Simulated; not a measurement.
# CoPb, PBEsol: a self-consistent calculation at fixed positions

Program: an electronic-structure code (development build), plane waves with its own PAW datasets. The cell is a known structure type with other elements put in, at an estimated volume. It was generated, and needn't be a real material.

## Input

Lengths are in Å, energies in eV and positions fractional. Keys for the starting density, mixing and convergence are left out.

```yaml
crystal:
  lattice:
    - [0.0, 2.828304, 2.828304]
    - [2.828304, 0.0, 2.828304]
    - [2.828304, 2.828304, 0.0]
  atoms:
    - { symbol: Co, position: [0.0, 0.0, 0.0] }
    - { symbol: Pb, position: [0.5, 0.5, 0.5] }
kpoints:
  mp_grid: { grid: [6, 6, 6], shift: [0.0, 0.0, 0.0] }
magnetization:
  spin_polarized: false
scf:
  occupations: { method: gaussian, width: 0.0179 }
  lower_state_search: "off"
hamiltonian:
  pseudopotentials: { kind: paw }
  xc: pbesol
basis:
  ecutwfc: 420
```

## Result

- Free energy: -16846.0723 eV per cell, -8423.0361 eV per atom (its zero depends on the PAW datasets)
- Energy extrapolated to zero smearing: -16846.0723 eV per cell
- Valence electrons: 31
- k-points at the start of the run: 16
- Spin: not polarised

Electrons near each atom are the smooth valence density's integral over a sphere (radii in Å: Co 1.39, Pb 1.40). The spheres may overlap, only waves up to 11 Å⁻¹ are summed, and the values aren't ionic charges.

| Atom | Electrons |
|---|---|
| Co 1 | 16.21 |
| Pb 2 | 12.02 |

Long-wave Fourier components of the smooth valence density, as its integral over the cell times exp(-iG·r), in electrons:

| h k l | d, Å | Re | Im |
|---|---|---|---|
| 0 0 1 | 3.266 | 5.02 | 0.00 |
| 0 1 0 | 3.266 | 5.02 | 0.00 |
| 1 0 0 | 3.266 | 5.02 | 0.00 |
| 1 1 1 | 3.266 | 5.02 | 0.00 |
| 0 1 1 | 2.828 | 19.1 | 0.00 |
| 1 0 1 | 2.828 | 19.1 | 0.00 |
| 1 1 0 | 2.828 | 19.1 | 0.00 |
| 0 1 -1 | 2.000 | 13.9 | 0.00 |
| 1 0 -1 | 2.000 | 13.9 | 0.00 |
| 1 1 2 | 2.000 | 13.9 | 0.00 |
| 1 -1 0 | 2.000 | 13.9 | 0.00 |
| 1 2 1 | 2.000 | 13.9 | 0.00 |
| 2 1 1 | 2.000 | 13.9 | 0.00 |
| 0 1 2 | 1.706 | 5.17 | 0.00 |

This state isn't known to be the ground state.
